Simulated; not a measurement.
# Mn3TiN, PBE with spin-orbit coupling: a self-consistent calculation at fixed positions

Program: an electronic-structure code (development build), plane waves with its own PAW datasets. The cell is a known structure type with other elements put in, at an estimated volume. It was generated, and needn't be a real material.

## Input

Lengths are in Å, energies in eV and positions fractional. Keys for the starting density, mixing and convergence are left out.

```yaml
crystal:
  lattice:
    - [3.872113, 0.0, 0.0]
    - [0.0, 3.872113, 0.0]
    - [0.0, 0.0, 3.872113]
  atoms:
    - { symbol: Mn, position: [0.0, 0.5, 0.5], spin: 4.5, spin_axis: [0.0, 0.0, 1.0] }
    - { symbol: Mn, position: [0.5, 0.0, 0.5], spin: -4.5, spin_axis: [0.0, 0.0, 1.0] }
    - { symbol: Mn, position: [0.5, 0.5, 0.0], spin: 4.5, spin_axis: [0.0, 0.0, 1.0] }
    - { symbol: Ti, position: [0.0, 0.0, 0.0], spin: -1, spin_axis: [0.0, 0.0, 1.0] }
    - { symbol: "N", position: [0.5, 0.5, 0.5] }
kpoints:
  mp_grid: { grid: [5, 5, 5], shift: [0.0, 0.0, 0.0] }
magnetization:
  noncollinear: true
  spin_orbit: true
scf:
  occupations: { method: methfessel_paxton, width: 0.0208 }
hamiltonian:
  pseudopotentials: { kind: paw_fr }
  xc: pbe
basis:
  ecutwfc: 420
```

## Result

- Free energy: -14582.3587 eV per cell, -2916.4717 eV per atom (its zero depends on the PAW datasets)
- Energy extrapolated to zero smearing: -14582.3586 eV per cell
- Valence electrons: 62
- k-points at the start of the run: 27
- Spin: spinor wavefunctions
- Total spin moment of the cell: about (0.0, 0.0, -0.6) μB

Electrons near each atom are the smooth valence density's integral over a sphere (radii in Å: Mn 1.40, Ti 1.40, N 1.02). The spheres may overlap, only waves up to 11 Å⁻¹ are summed, and the values aren't ionic charges. The spin moments are the program's own, under a smooth weight round each atom that overlaps its neighbours', so an atom can show some of a neighbour's spin and they needn't add up to the total.

| Atom | Electrons | Spin moment (x, y, z), μB |
|---|---|---|
| Mn 1 | 15.17 | 0.00, 0.00, 0.70 |
| Mn 2 | 15.13 | 0.00, 0.00, -1.94 |
| Mn 3 | 15.17 | 0.00, 0.00, 0.69 |
| Ti 4 | 10.98 | 0.00, 0.00, -0.01 |
| N 5 | 5.18 | 0.00, 0.00, -0.05 |

Long-wave Fourier components of the smooth valence density, as its integral over the cell times exp(-iG·r), in electrons:

| h k l | d, Å | Re | Im |
|---|---|---|---|
| 0 0 1 | 3.872 | -7.01 | 0.00 |
| 0 1 0 | 3.872 | -7.06 | 0.00 |
| 1 0 0 | 3.872 | -7.01 | 0.00 |
| 0 1 1 | 2.738 | -0.08 | 0.00 |
| 0 1 -1 | 2.738 | -0.08 | 0.00 |
| 1 0 1 | 2.738 | -0.09 | 0.00 |
| 1 0 -1 | 2.738 | -0.09 | 0.00 |
| 1 1 0 | 2.738 | -0.08 | 0.00 |
| 1 -1 0 | 2.738 | -0.08 | 0.00 |
| 1 1 1 | 2.236 | 27.9 | 0.00 |
| 1 1 -1 | 2.236 | 27.9 | 0.00 |
| 1 -1 1 | 2.236 | 27.9 | 0.00 |
| 1 -1 -1 | 2.236 | 27.9 | 0.00 |
| 0 0 2 | 1.936 | 28.2 | 0.00 |

A later search on this cell and these settings reached a state 13 meV per atom lower, so the state above isn't the ground state.
